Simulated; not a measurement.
# Si2As2Ta2, r2SCANh: a self-consistent calculation at fixed positions

Program: an electronic-structure code (development build), plane waves with its own PAW datasets. The cell is strained, with displaced atoms. It was generated, and needn't be a real material.

## Input

Lengths are in Å, energies in eV and positions fractional. Keys for the starting density, mixing and convergence are left out.

```yaml
crystal:
  lattice:
    - [3.559516, 0.021012, -0.005585]
    - [0.021012, 3.61158, 0.021069]
    - [-0.012542, 0.047309, 7.99474]
  atoms:
    - { symbol: Si, position: [0.024996, 0.000471, 0.007046] }
    - { symbol: Si, position: [0.476555, 0.508925, 0.998526] }
    - { symbol: As, position: [0.474983, 0.992822, 0.60794] }
    - { symbol: As, position: [0.016837, 0.523069, 0.380446] }
    - { symbol: Ta, position: [0.480824, 0.016936, 0.243757] }
    - { symbol: Ta, position: [0.001068, 0.479921, 0.733517] }
kpoints:
  mp_grid: { grid: [3, 3, 2], shift: [0, 0, 0] }
magnetization:
  spin_polarized: false
scf:
  occupations: { method: fermi_dirac, width: 0.01 }
hamiltonian:
  pseudopotentials: { kind: paw }
  xc: r2scanh
basis:
  ecutwfc: 500
```

## Result

The hybrid ran on the mesh above. Its free energy and density were then corrected to a 5×5×3 mesh, by adding the change that an r2SCAN run showed between the two meshes.

- Free energy: -30894.3764 eV per cell, -5149.0627 eV per atom (its zero depends on the PAW datasets)
- Valence electrons: 64
- k-points at the start of the run: 10
- Spin: not polarised

Electrons near each atom are the smooth valence density's integral over a sphere (radii in Å: Si 1.40, As 1.40, Ta 1.40). The spheres may overlap, only waves up to 11 Å⁻¹ are summed, and the values aren't ionic charges.

| Atom | Electrons |
|---|---|
| Si 1 | 3.71 |
| Si 2 | 3.68 |
| As 3 | 14.24 |
| As 4 | 14.22 |
| Ta 5 | 11.25 |
| Ta 6 | 11.11 |

Long-wave Fourier components of the smooth valence density, as its integral over the cell times exp(-iG·r), in electrons:

| h k l | d, Å | Re | Im |
|---|---|---|---|
| 0 0 1 | 7.994 | -15.2 | -0.95 |
| 0 0 2 | 3.997 | -9.79 | -2.36 |
| 0 1 0 | 3.611 | 0.16 | 0.35 |
| 1 0 0 | 3.559 | 0.11 | -4.47 |
| 0 1 1 | 3.306 | 1.36 | -1.97 |
| 0 1 -1 | 3.277 | -0.44 | -0.86 |
| 1 0 -1 | 3.256 | -0.03 | 1.24 |
| 1 0 1 | 3.248 | -1.15 | 2.03 |
| 0 1 2 | 2.695 | 0.08 | -16.3 |
| 0 0 3 | 2.665 | 12.3 | 1.24 |
| 0 1 -2 | 2.664 | 2.33 | 19.1 |
| 1 0 -2 | 2.663 | -0.72 | -17.2 |
| 1 0 2 | 2.654 | -1.78 | 17.5 |
| 1 1 0 | 2.550 | -26.7 | -0.34 |

This state isn't known to be the ground state.
